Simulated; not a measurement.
# Fe2In4S7Se, r2SCAN: a self-consistent calculation at fixed positions

Program: an electronic-structure code (development build), plane waves with its own PAW datasets. The cell is a crystal's, with a point defect. It was generated, and needn't be a real material.

## Input

Lengths are in Å, energies in eV and positions fractional. Keys for the starting density, mixing and convergence are left out.

```yaml
crystal:
  lattice:
    - [0.060514, 5.41546, 5.20567]
    - [5.376108, 0.019566, 5.246619]
    - [5.380219, 5.46052, 0.015455]
  atoms:
    - { symbol: Fe, position: [0.002674, 0.986916, 0.005578] }
    - { symbol: Fe, position: [0.252961, 0.245345, 0.259843] }
    - { symbol: In, position: [0.622021, 0.634005, 0.627222] }
    - { symbol: In, position: [0.123721, 0.621842, 0.62217] }
    - { symbol: In, position: [0.617863, 0.623897, 0.138059] }
    - { symbol: In, position: [0.636592, 0.133123, 0.607058] }
    - { symbol: S, position: [0.378704, 0.39051, 0.389101] }
    - { symbol: S, position: [0.40422, 0.873552, 0.861879] }
    - { symbol: S, position: [0.383126, 0.393533, 0.843721] }
    - { symbol: S, position: [0.879661, 0.401126, 0.861518] }
    - { symbol: S, position: [0.845753, 0.38976, 0.386482] }
    - { symbol: S, position: [0.869051, 0.867181, 0.861091] }
    - { symbol: Se, position: [0.386999, 0.843211, 0.387003] }
    - { symbol: S, position: [0.880892, 0.861005, 0.392971] }
kpoints:
  mp_grid: { grid: [3, 3, 3], shift: [0.0, 0.0, 0.5] }
magnetization:
  spin_polarized: false
scf:
  occupations: { method: fermi_dirac }
  lower_state_search: "off"
hamiltonian:
  pseudopotentials: { kind: paw }
  xc: r2scan
basis:
  ecutwfc: 500
```

## Result

- Free energy: -43240.5515 eV per cell, -3088.6108 eV per atom (its zero depends on the PAW datasets)
- Energy extrapolated to zero smearing: -43240.3335 eV per cell
- Valence electrons: 142
- k-points at the start of the run: 14
- Spin: not polarised

Electrons near each atom are the smooth valence density's integral over a sphere (radii in Å: Fe 1.40, In 1.40, S 1.32, Se 1.40). The spheres may overlap, only waves up to 11 Å⁻¹ are summed, and the values aren't ionic charges.

| Atom | Electrons |
|---|---|
| Fe 1 | 15.17 |
| Fe 2 | 15.15 |
| In 3 | 11.54 |
| In 4 | 11.63 |
| In 5 | 11.54 |
| In 6 | 11.48 |
| S 7 | 5.46 |
| S 8 | 5.38 |
| S 9 | 5.37 |
| S 10 | 5.37 |
| S 11 | 5.42 |
| S 12 | 5.38 |
| Se 13 | 15.29 |
| S 14 | 5.43 |

Long-wave Fourier components of the smooth valence density, as its integral over the cell times exp(-iG·r), in electrons:

| h k l | d, Å | Re | Im |
|---|---|---|---|
| 1 1 1 | 6.190 | -9.67 | 2.69 |
| 0 0 1 | 6.165 | -13.5 | -4.30 |
| 0 1 0 | 6.162 | 1.48 | 12.9 |
| 1 0 0 | 6.098 | -10.0 | -3.53 |
| 1 0 1 | 5.428 | 2.43 | 9.63 |
| 0 1 1 | 5.347 | 1.97 | -8.30 |
| 1 1 0 | 5.218 | 2.26 | -8.44 |
| 1 1 2 | 3.832 | 34.5 | 0.89 |
| 1 -1 0 | 3.787 | 17.1 | 2.06 |
| 0 1 -1 | 3.771 | 17.3 | 0.32 |
| 1 2 1 | 3.755 | 17.1 | 0.45 |
| 2 1 1 | 3.753 | 34.2 | -2.45 |
| 1 0 -1 | 3.715 | 34.1 | -1.32 |
| 1 0 2 | 3.268 | 28.8 | 14.3 |

This state isn't known to be the ground state.
